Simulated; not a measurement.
# Ba2Ti2O6, PBE: a self-consistent calculation at fixed positions

Program: an electronic-structure code (development build), plane waves with its own PAW datasets. The cell matches entry 9014492 of the Crystallography Open Database, at 1.033 times its volume per atom.

## Input

Lengths are in Å, energies in eV and positions fractional. Keys for the starting density, mixing and convergence are left out.

```yaml
crystal:
  lattice:
    - [-4.02627994, 2.86822405, 2.87838377]
    - [0.0, -2.86822405, 2.87838377]
    - [-4.02627994, -2.86822405, -2.87838377]
  atoms:
    - { symbol: Ba, position: [0.0, 0.0, 0.0], spin: 0.0 }
    - { symbol: Ba, position: [0.5, 0.0, 0.5], spin: 0.0 }
    - { symbol: Ti, position: [0.0085, 0.517, 0.4915], spin: 1.0 }
    - { symbol: Ti, position: [0.5085, 0.517, 0.9915], spin: 1.0 }
    - { symbol: O, position: [0.2445, 0.489, 0.7555], spin: 0.0 }
    - { symbol: O, position: [0.7445, 0.489, 0.2555], spin: 0.0 }
    - { symbol: O, position: [0.002265, 0.99233, 0.497735], spin: 0.0 }
    - { symbol: O, position: [0.502265, 0.99233, 0.997735], spin: 0.0 }
    - { symbol: O, position: [0.246165, 0.50453, 0.253835], spin: 0.0 }
    - { symbol: O, position: [0.746165, 0.50453, 0.753835], spin: 0.0 }
kpoints:
  mp_grid: { grid: [3, 5, 3], shift: [0.0, 0.5, 0.0] }
magnetization:
  spin_polarized: true
scf:
  occupations: { method: fermi_dirac }
hamiltonian:
  pseudopotentials: { kind: paw }
  xc: pbe
basis:
  ecutwfc: 420
```

## Result

- Free energy: -20319.1421 eV per cell, -2031.9142 eV per atom (its zero depends on the PAW datasets)
- Energy extrapolated to zero smearing: -20319.1421 eV per cell
- Valence electrons: 80
- k-points at the start of the run: 16
- Spin: collinear, with every site's spin moment under 0.01 μB

Electrons near each atom are the smooth valence density's integral over a sphere (radii in Å: Ba 1.40, Ti 1.40, O 0.95). The spheres may overlap, only waves up to 11 Å⁻¹ are summed, and the values aren't ionic charges.

| Atom | Electrons |
|---|---|
| Ba 1 | 7.42 |
| Ba 2 | 7.42 |
| Ti 3 | 11.59 |
| Ti 4 | 11.59 |
| O 5 | 5.68 |
| O 6 | 5.68 |
| O 7 | 5.68 |
| O 8 | 5.68 |
| O 9 | 5.68 |
| O 10 | 5.68 |

Long-wave Fourier components of the smooth valence density, as its integral over the cell times exp(-iG·r), in electrons:

| h k l | d, Å | Re | Im |
|---|---|---|---|
| 0 1 0 | 4.063 | -17.0 | 1.97 |
| 1 0 -1 | 4.063 | -17.0 | 1.97 |
| 1 0 1 | 4.026 | -17.0 | 0.00 |
| 1 1 -1 | 2.878 | 11.0 | -2.15 |
| 1 -1 -1 | 2.868 | 11.4 | 0.00 |
| 0 0 2 | 2.860 | 11.2 | 2.79 |
| 1 1 1 | 2.860 | 11.2 | -2.79 |
| 1 -1 1 | 2.860 | 11.2 | 2.79 |
| 2 0 0 | 2.860 | 11.2 | -2.79 |
| 0 1 -2 | 2.342 | 14.6 | 3.81 |
| 2 1 0 | 2.342 | 14.6 | 3.81 |
| 0 1 2 | 2.336 | 14.3 | 0.00 |
| 2 -1 0 | 2.336 | 14.3 | 0.00 |
| 0 2 0 | 2.032 | 30.0 | -0.93 |

This state isn't known to be the ground state.
